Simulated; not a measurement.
# Y4Tl2S4, r2SCAN: a self-consistent calculation at fixed positions

Program: an electronic-structure code (development build), plane waves with its own PAW datasets. The cell is a known structure type with other elements put in, at an estimated volume. It was generated, and needn't be a real material.

## Input

Lengths are in Å, energies in eV and positions fractional. Keys for the starting density, mixing and convergence are left out.

```yaml
crystal:
  lattice:
    - [4.270607, 0.0, 0.0]
    - [0.0, 8.463191, 0.0]
    - [-2.048219, 0.0, 6.649594]
  atoms:
    - { symbol: "Y", position: [0.6297, 0.1511, 0.4081] }
    - { symbol: "Y", position: [0.3703, 0.6511, 0.0919] }
    - { symbol: "Y", position: [0.3703, 0.8489, 0.5919] }
    - { symbol: "Y", position: [0.6297, 0.3489, 0.9081] }
    - { symbol: Tl, position: [0.0, 0.0, 0.0] }
    - { symbol: Tl, position: [0.0, 0.5, 0.5] }
    - { symbol: S, position: [0.2014, 0.3705, 0.2338] }
    - { symbol: S, position: [0.7986, 0.8705, 0.2662] }
    - { symbol: S, position: [0.7986, 0.6295, 0.7662] }
    - { symbol: S, position: [0.2014, 0.1295, 0.7338] }
kpoints:
  mp_grid: { grid: [5, 2, 3], shift: [0.0, 0.5, 0.0] }
magnetization:
  spin_polarized: false
scf:
  occupations: { method: fermi_dirac }
  lower_state_search: "off"
hamiltonian:
  pseudopotentials: { kind: paw }
  xc: r2scan
basis:
  ecutwfc: 500
```

## Result

- Free energy: -41988.0954 eV per cell, -4198.8095 eV per atom (its zero depends on the PAW datasets)
- Energy extrapolated to zero smearing: -41987.9803 eV per cell
- Valence electrons: 94
- k-points at the start of the run: 8
- Spin: not polarised

Electrons near each atom are the smooth valence density's integral over a sphere (radii in Å: Y 1.40, Tl 1.40, S 1.32). The spheres may overlap, only waves up to 11 Å⁻¹ are summed, and the values aren't ionic charges.

| Atom | Electrons |
|---|---|
| Y 1 | 8.89 |
| Y 2 | 8.89 |
| Y 3 | 8.89 |
| Y 4 | 8.89 |
| Tl 5 | 11.47 |
| Tl 6 | 11.47 |
| S 7 | 5.46 |
| S 8 | 5.46 |
| S 9 | 5.46 |
| S 10 | 5.46 |

Long-wave Fourier components of the smooth valence density, as its integral over the cell times exp(-iG·r), in electrons:

| h k l | d, Å | Re | Im |
|---|---|---|---|
| 0 1 1 | 5.229 | 3.43 | 0.00 |
| 0 1 -1 | 5.229 | 3.43 | 0.00 |
| 0 2 0 | 4.232 | 8.42 | 0.00 |
| 1 0 0 | 4.081 | 3.55 | 0.00 |
| 1 1 0 | 3.676 | 5.38 | 0.00 |
| 1 -1 0 | 3.676 | -5.38 | 0.00 |
| 1 1 -1 | 3.654 | 9.94 | 0.00 |
| 1 -1 -1 | 3.654 | 9.94 | 0.00 |
| 0 2 1 | 3.570 | 0.83 | 0.00 |
| 0 2 -1 | 3.570 | -0.83 | 0.00 |
| 0 0 2 | 3.325 | 12.7 | 0.00 |
| 0 1 2 | 3.095 | 14.3 | 0.00 |
| 0 1 -2 | 3.095 | -14.3 | 0.00 |
| 1 0 -2 | 3.055 | 21.6 | 0.00 |

This state isn't known to be the ground state.
